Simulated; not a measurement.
# Ni2Cd, LDA: a self-consistent calculation at fixed positions

Program: an electronic-structure code (development build), plane waves with its own PAW datasets. The cell is a known structure type with other elements put in, at an estimated volume. It was generated, and needn't be a real material.

## Input

Lengths are in Å, energies in eV and positions fractional. Keys for the starting density, mixing and convergence are left out.

```yaml
crystal:
  lattice:
    - [0.0, 3.35938971, 0.0]
    - [3.35938971, 0.0, 0.0]
    - [1.67969536, 1.67969536, -4.20988828]
  atoms:
    - { symbol: Ni, position: [0.333, 0.333, 0.334] }
    - { symbol: Ni, position: [0.667, 0.667, 0.666] }
    - { symbol: Cd, position: [0.0, 0.0, 0.0] }
kpoints:
  mp_grid: { grid: [6, 6, 4], shift: [0.0, 0.0, 0.5] }
magnetization:
  spin_polarized: false
scf:
  occupations: { method: fermi_dirac, width: 0.1176 }
hamiltonian:
  pseudopotentials: { kind: paw }
  xc: lda
basis:
  ecutwfc: 420
```

## Result

- Free energy: -19663.4217 eV per cell, -6554.4739 eV per atom (its zero depends on the PAW datasets)
- Energy extrapolated to zero smearing: -19663.3188 eV per cell
- Valence electrons: 56
- k-points at the start of the run: 42
- Spin: not polarised

Electrons near each atom are the smooth valence density's integral over a sphere (radii in Å: Ni 1.38, Cd 1.40). The spheres may overlap, only waves up to 11 Å⁻¹ are summed, and the values aren't ionic charges.

| Atom | Electrons |
|---|---|
| Ni 1 | 17.33 |
| Ni 2 | 17.33 |
| Cd 3 | 18.88 |

Long-wave Fourier components of the smooth valence density, as its integral over the cell times exp(-iG·r), in electrons:

| h k l | d, Å | Re | Im |
|---|---|---|---|
| 0 0 1 | 4.210 | 0.49 | 0.00 |
| 1 -1 0 | 2.375 | 34.9 | 0.00 |
| 1 1 1 | 2.375 | 34.9 | 0.00 |
| 0 1 2 | 2.154 | 32.2 | 0.00 |
| 1 0 2 | 2.154 | 32.2 | 0.00 |
| 0 1 -1 | 2.154 | 32.2 | 0.00 |
| 1 0 -1 | 2.154 | 32.2 | 0.00 |
| 0 0 2 | 2.105 | -0.98 | 0.00 |
| 1 1 0 | 2.069 | -1.25 | 0.00 |
| 1 -1 1 | 2.069 | -1.25 | 0.00 |
| 1 -1 -1 | 2.069 | -1.25 | 0.00 |
| 1 1 2 | 2.069 | -1.25 | 0.00 |
| 0 2 1 | 1.680 | 25.1 | 0.00 |
| 2 0 1 | 1.680 | 25.1 | 0.00 |

This state isn't known to be the ground state.
